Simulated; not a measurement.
# Cs2OsCl6, PBE with spin-orbit coupling: a self-consistent calculation at fixed positions

Program: an electronic-structure code (development build), plane waves with its own PAW datasets. The cell is a known structure type with other elements put in, then strained and with its atoms displaced. It was generated, and needn't be a real material.

## Input

Lengths are in Å, energies in eV and positions fractional. Keys for the starting density, mixing and convergence are left out.

```yaml
crystal:
  lattice:
    - [-0.035763, 5.059469, 5.135527]
    - [5.071733, 0.001423, 5.098341]
    - [5.048745, 4.999295, 0.024411]
  atoms:
    - { symbol: Cs, position: [0.259535, 0.227687, 0.267394] }
    - { symbol: Cs, position: [0.742953, 0.749328, 0.741884] }
    - { symbol: Os, position: [0.989789, 0.000894, 0.994782] }
    - { symbol: Cl, position: [0.76827, 0.243495, 0.24919] }
    - { symbol: Cl, position: [0.256672, 0.759871, 0.225272] }
    - { symbol: Cl, position: [0.217395, 0.760884, 0.764773] }
    - { symbol: Cl, position: [0.742461, 0.2732, 0.736397] }
    - { symbol: Cl, position: [0.224044, 0.268134, 0.76566] }
    - { symbol: Cl, position: [0.77759, 0.758301, 0.247149] }
kpoints:
  mp_grid: { grid: [3, 3, 3], shift: [0.0, 0.0, 0.0] }
magnetization:
  noncollinear: true
  spin_orbit: true
scf:
  occupations: { method: cold, width: 0.1015 }
hamiltonian:
  pseudopotentials: { kind: paw_fr }
  xc: pbe
basis:
  ecutwfc: 420
```

## Result

- Free energy: -29251.1102 eV per cell, -3250.1234 eV per atom (its zero depends on the PAW datasets)
- Energy extrapolated to zero smearing: -29251.1102 eV per cell
- Valence electrons: 76
- k-points at the start of the run: 14
- Spin: spinor wavefunctions, with every site's spin moment under 0.01 μB

Electrons near each atom are the smooth valence density's integral over a sphere (radii in Å: Cs 1.40, Os 1.40, Cl 1.28). The spheres may overlap, only waves up to 11 Å⁻¹ are summed, and the values aren't ionic charges.

| Atom | Electrons |
|---|---|
| Cs 1 | 6.70 |
| Cs 2 | 6.70 |
| Os 3 | 14.43 |
| Cl 4 | 6.17 |
| Cl 5 | 6.17 |
| Cl 6 | 6.21 |
| Cl 7 | 6.15 |
| Cl 8 | 6.16 |
| Cl 9 | 6.24 |

Long-wave Fourier components of the smooth valence density, as the integral over the cell of the density times exp(-iG·r), in electrons:

| h k l | d, Å | Re | Im |
|---|---|---|---|
| 1 0 0 | 5.906 | 16.1 | 0.92 |
| 1 1 1 | 5.850 | 14.8 | 1.03 |
| 0 1 0 | 5.849 | 14.1 | -0.03 |
| 0 0 1 | 5.813 | 14.0 | 0.48 |
| 1 1 0 | 5.104 | 12.0 | 0.19 |
| 0 1 1 | 5.078 | 11.9 | -0.69 |
| 1 0 1 | 5.028 | 11.9 | -0.18 |
| 1 0 -1 | 3.604 | 10.2 | -1.56 |
| 2 1 1 | 3.604 | 9.79 | 3.07 |
| 1 2 1 | 3.596 | 9.86 | 3.13 |
| 1 -1 0 | 3.594 | 9.79 | -0.69 |
| 0 1 -1 | 3.561 | 9.77 | 2.98 |
| 1 1 2 | 3.552 | 9.50 | -0.79 |
| 2 1 0 | 3.088 | 8.66 | 1.54 |

A later search on this cell and these settings reached a state 9.5 meV per atom lower, so the state above isn't the ground state.
